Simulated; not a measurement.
# BeFeIn3, r2SCAN: a self-consistent calculation at fixed positions

Program: an electronic-structure code (development build), plane waves with its own PAW datasets. The cell is a known structure type with other elements put in, at an estimated volume. It was generated, and needn't be a real material.

## Input

Lengths are in Å, energies in eV and positions fractional. Keys for the starting density, mixing and convergence are left out.

```yaml
crystal:
  lattice:
    - [0.0, 4.391594, 0.0]
    - [4.391594, 0.0, 0.0]
    - [2.195797, 2.195797, -5.01553]
  atoms:
    - { symbol: Be, position: [0.0, 0.0, 0.0] }
    - { symbol: Fe, position: [0.6636, 0.6636, 0.6728] }
    - { symbol: In, position: [0.43307, 0.43307, 0.13386] }
    - { symbol: In, position: [0.75686, 0.25686, 0.48628] }
    - { symbol: In, position: [0.25686, 0.75686, 0.48628] }
kpoints:
  mp_grid: { grid: [5, 5, 4], shift: [0.5, 0.5, 0.0] }
magnetization:
  spin_polarized: false
scf:
  occupations: { method: gaussian, width: 0.0324 }
  lower_state_search: "off"
hamiltonian:
  pseudopotentials: { kind: paw }
  xc: r2scan
basis:
  ecutwfc: 500
```

## Result

- Free energy: -21408.8878 eV per cell, -4281.7776 eV per atom (its zero depends on the PAW datasets)
- Energy extrapolated to zero smearing: -21408.8853 eV per cell
- Valence electrons: 57
- k-points at the start of the run: 33
- Spin: not polarised

Electrons near each atom are the smooth valence density's integral over a sphere (radii in Å: Be 1.31, Fe 1.40, In 1.40). The spheres may overlap, only waves up to 11 Å⁻¹ are summed, and the values aren't ionic charges.

| Atom | Electrons |
|---|---|
| Be 1 | 1.11 |
| Fe 2 | 16.23 |
| In 3 | 11.73 |
| In 4 | 11.76 |
| In 5 | 11.76 |

Long-wave Fourier components of the smooth valence density, as its integral over the cell times exp(-iG·r), in electrons:

| h k l | d, Å | Re | Im |
|---|---|---|---|
| 0 0 1 | 5.016 | -19.2 | 3.02 |
| 0 1 0 | 4.023 | -14.5 | 7.54 |
| 0 1 1 | 4.023 | -14.5 | -7.54 |
| 1 0 0 | 4.023 | -14.5 | 7.54 |
| 1 0 1 | 4.023 | -14.5 | -7.54 |
| 1 1 1 | 3.105 | 4.43 | 0.00 |
| 1 -1 0 | 3.105 | 4.41 | 0.00 |
| 0 1 2 | 2.660 | 8.84 | 5.83 |
| 0 1 -1 | 2.660 | 8.84 | -5.83 |
| 1 0 2 | 2.660 | 8.84 | 5.83 |
| 1 0 -1 | 2.660 | 8.84 | -5.83 |
| 1 1 0 | 2.640 | 13.0 | -5.50 |
| 1 1 2 | 2.640 | 13.0 | 5.50 |
| 1 -1 1 | 2.640 | 13.0 | 5.50 |

This state isn't known to be the ground state.
